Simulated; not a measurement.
# Li2GdBi2, PBE: a self-consistent calculation at fixed positions

Program: an electronic-structure code (development build), plane waves with its own PAW datasets. The cell is a crystal's, with a point defect. It was generated, and needn't be a real material.

## Input

Lengths are in Å, energies in eV and positions fractional. Keys for the starting density, mixing and convergence are left out.

```yaml
crystal:
  lattice:
    - [4.567309, -0.049079, 0.025818]
    - [-2.326158, 4.042077, 0.058549]
    - [0.040962, 0.130912, 7.432543]
  atoms:
    - { symbol: Li, position: [0.679662, 0.337957, 0.340391] }
    - { symbol: Li, position: [0.025727, 0.01071, 0.493137] }
    - { symbol: Gd, position: [0.973465, 0.014073, 0.99083] }
    - { symbol: Bi, position: [0.347588, 0.685524, 0.241251] }
    - { symbol: Bi, position: [0.637543, 0.289411, 0.764994] }
kpoints:
  mp_grid: { grid: [5, 5, 3], shift: [0.0, 0.0, 0.5] }
magnetization:
  spin_polarized: false
scf:
  occupations: { method: gaussian, width: 0.03 }
  lower_state_search: "off"
hamiltonian:
  pseudopotentials: { kind: paw }
  xc: pbe
basis:
  ecutwfc: 420
```

## Result

- Free energy: -34529.7580 eV per cell, -6905.9516 eV per atom (its zero depends on the PAW datasets)
- Energy extrapolated to zero smearing: -34529.7555 eV per cell
- Valence electrons: 54
- k-points at the start of the run: 38
- Spin: not polarised

Electrons near each atom are the smooth valence density's integral over a sphere (radii in Å: Li 1.40, Gd 1.40, Bi 1.40). The spheres may overlap, only waves up to 11 Å⁻¹ are summed, and the values aren't ionic charges.

| Atom | Electrons |
|---|---|
| Li 1 | 2.75 |
| Li 2 | 2.44 |
| Gd 3 | 15.85 |
| Bi 4 | 13.00 |
| Bi 5 | 12.92 |

Long-wave Fourier components of the smooth valence density, as its integral over the cell times exp(-iG·r), in electrons:

| h k l | d, Å | Re | Im |
|---|---|---|---|
| 0 0 1 | 7.429 | 14.0 | -1.46 |
| 0 1 0 | 4.015 | 7.21 | -3.59 |
| 1 -1 0 | 4.007 | 2.01 | 1.69 |
| 1 0 0 | 3.933 | 1.26 | 3.06 |
| 0 0 2 | 3.714 | -5.83 | 4.20 |
| 0 1 1 | 3.586 | 26.4 | 2.50 |
| 1 -1 -1 | 3.538 | -4.47 | 2.78 |
| 1 0 1 | 3.516 | -3.79 | 2.24 |
| 1 -1 1 | 3.516 | 23.0 | 4.82 |
| 0 1 -1 | 3.481 | -5.96 | -3.22 |
| 1 0 -1 | 3.437 | 22.0 | 0.93 |
| 0 1 2 | 2.776 | 20.0 | 0.38 |
| 1 0 2 | 2.738 | 16.8 | 1.33 |
| 1 -1 -2 | 2.734 | 16.2 | 2.56 |

A later search on this cell and these settings reached a state 1.5 meV per atom lower, so the state above isn't the ground state.
